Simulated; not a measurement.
# BiNaSe2, PBE: a self-consistent calculation at fixed positions

Program: an electronic-structure code (development build), plane waves with its own PAW datasets. The cell is a known structure type with other elements put in, then strained and with its atoms displaced. It was generated, and needn't be a real material.

## Input

Lengths are in Å, energies in eV and positions fractional. Keys for the starting density, mixing and convergence are left out.

```yaml
crystal:
  lattice:
    - [4.069741, -0.001409, 0.017216]
    - [-2.036091, 3.536414, -0.026442]
    - [-2.004288, 1.142201, 7.283231]
  atoms:
    - { symbol: Bi, position: [0.534126, 0.528471, 0.491728] }
    - { symbol: Na, position: [0.038563, 0.03672, 0.95947] }
    - { symbol: Se, position: [0.235533, 0.742892, 0.719586] }
    - { symbol: Se, position: [0.751975, 0.272488, 0.32101] }
kpoints:
  mp_grid: { grid: [5, 5, 3], shift: [0.5, 0.5, 0.5] }
magnetization:
  spin_polarized: false
scf:
  occupations: { method: fermi_dirac }
  lower_state_search: "off"
hamiltonian:
  pseudopotentials: { kind: paw }
  xc: pbe
basis:
  ecutwfc: 420
```

## Result

- Free energy: -24822.5326 eV per cell, -6205.6332 eV per atom (its zero depends on the PAW datasets)
- Energy extrapolated to zero smearing: -24822.5324 eV per cell
- Valence electrons: 56
- k-points at the start of the run: 38
- Spin: not polarised

Electrons near each atom are the smooth valence density's integral over a sphere (radii in Å: Bi 1.40, Na 1.40, Se 1.40). The spheres may overlap, only waves up to 11 Å⁻¹ are summed, and the values aren't ionic charges.

| Atom | Electrons |
|---|---|
| Bi 1 | 12.89 |
| Na 2 | 8.22 |
| Se 3 | 15.08 |
| Se 4 | 15.25 |

Long-wave Fourier components of the smooth valence density, as the integral over the cell of the density times exp(-iG·r), in electrons:

| h k l | d, Å | Re | Im |
|---|---|---|---|
| 0 0 1 | 7.297 | -14.3 | 2.67 |
| 0 0 2 | 3.649 | -3.54 | 9.43 |
| 0 1 0 | 3.496 | -4.32 | 0.10 |
| 1 0 0 | 3.483 | -0.79 | 0.22 |
| 1 -1 -1 | 3.476 | 5.99 | 0.67 |
| 1 -1 0 | 3.370 | -7.65 | -2.45 |
| 0 1 1 | 3.354 | -5.52 | 2.82 |
| 1 0 -1 | 3.354 | -7.72 | -9.38 |
| 0 1 -1 | 2.984 | 34.7 | -3.20 |
| 1 0 1 | 2.967 | 34.5 | -2.93 |
| 1 -1 -2 | 2.949 | 29.2 | 1.36 |
| 1 -1 1 | 2.764 | 4.67 | 1.20 |
| 1 0 -2 | 2.743 | 8.72 | 1.11 |
| 0 1 2 | 2.737 | 12.1 | -1.75 |

This state isn't known to be the ground state.
